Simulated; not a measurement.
# Ru2HgGeF4, PBE: a self-consistent calculation at fixed positions

Program: an electronic-structure code (development build), plane waves with its own PAW datasets. The cell is a known structure type with other elements put in, at an estimated volume. It was generated, and needn't be a real material.

## Input

Lengths are in Å, energies in eV and positions fractional. Keys for the starting density, mixing and convergence are left out.

```yaml
crystal:
  lattice:
    - [-3.313722, 3.313722, 2.802732]
    - [3.313722, -3.313722, 2.802732]
    - [3.313722, 3.313722, -2.802732]
  atoms:
    - { symbol: Ru, position: [0.5, 0.0, 0.5] }
    - { symbol: Ru, position: [0.0, 0.5, 0.5] }
    - { symbol: Hg, position: [0.5, 0.5, 0.0] }
    - { symbol: Ge, position: [0.0, 0.0, 0.0] }
    - { symbol: F, position: [0.40113, 0.40113, 0.35148] }
    - { symbol: F, position: [0.59887, 0.95035, 0.0] }
    - { symbol: F, position: [0.04965, 0.04965, 0.64852] }
    - { symbol: F, position: [0.95035, 0.59887, 0.0] }
kpoints:
  mp_grid: { grid: [4, 4, 4], shift: [0.5, 0.5, 0.5] }
magnetization:
  spin_polarized: false
scf:
  occupations: { method: fermi_dirac }
  lower_state_search: "off"
hamiltonian:
  pseudopotentials: { kind: paw }
  xc: pbe
basis:
  ecutwfc: 420
```

## Result

- Free energy: -33087.3509 eV per cell, -4135.9189 eV per atom (its zero depends on the PAW datasets)
- Energy extrapolated to zero smearing: -33087.1554 eV per cell
- Valence electrons: 94
- k-points at the start of the run: 11
- Spin: not polarised

Electrons near each atom are the smooth valence density's integral over a sphere (radii in Å: Ru 1.40, Hg 1.40, Ge 1.40, F 0.96). The spheres may overlap, only waves up to 11 Å⁻¹ are summed, and the values aren't ionic charges.

| Atom | Electrons |
|---|---|
| Ru 1 | 14.60 |
| Ru 2 | 14.60 |
| Hg 3 | 18.59 |
| Ge 4 | 12.83 |
| F 5 | 6.65 |
| F 6 | 6.65 |
| F 7 | 6.65 |
| F 8 | 6.65 |

Long-wave Fourier components of the smooth valence density, as its integral over the cell times exp(-iG·r), in electrons:

| h k l | d, Å | Re | Im |
|---|---|---|---|
| 0 0 1 | 4.686 | 7.27 | 0.00 |
| 1 -1 0 | 4.686 | 7.27 | 0.00 |
| 0 1 0 | 4.280 | -2.71 | 0.00 |
| 0 1 -1 | 4.280 | -2.71 | 0.00 |
| 1 0 0 | 4.280 | -2.71 | 0.00 |
| 1 0 -1 | 4.280 | -2.71 | 0.00 |
| 1 -1 1 | 3.314 | 30.9 | 0.00 |
| 1 -1 -1 | 3.314 | 30.9 | 0.00 |
| 1 1 -1 | 2.803 | 19.0 | 0.00 |
| 0 1 1 | 2.620 | -3.01 | 14.2 |
| 0 1 -2 | 2.620 | -3.01 | 14.2 |
| 1 0 1 | 2.620 | -3.01 | 14.2 |
| 1 -2 1 | 2.620 | -3.01 | 14.2 |
| 1 0 -2 | 2.620 | -3.01 | 14.2 |

This state isn't known to be the ground state.
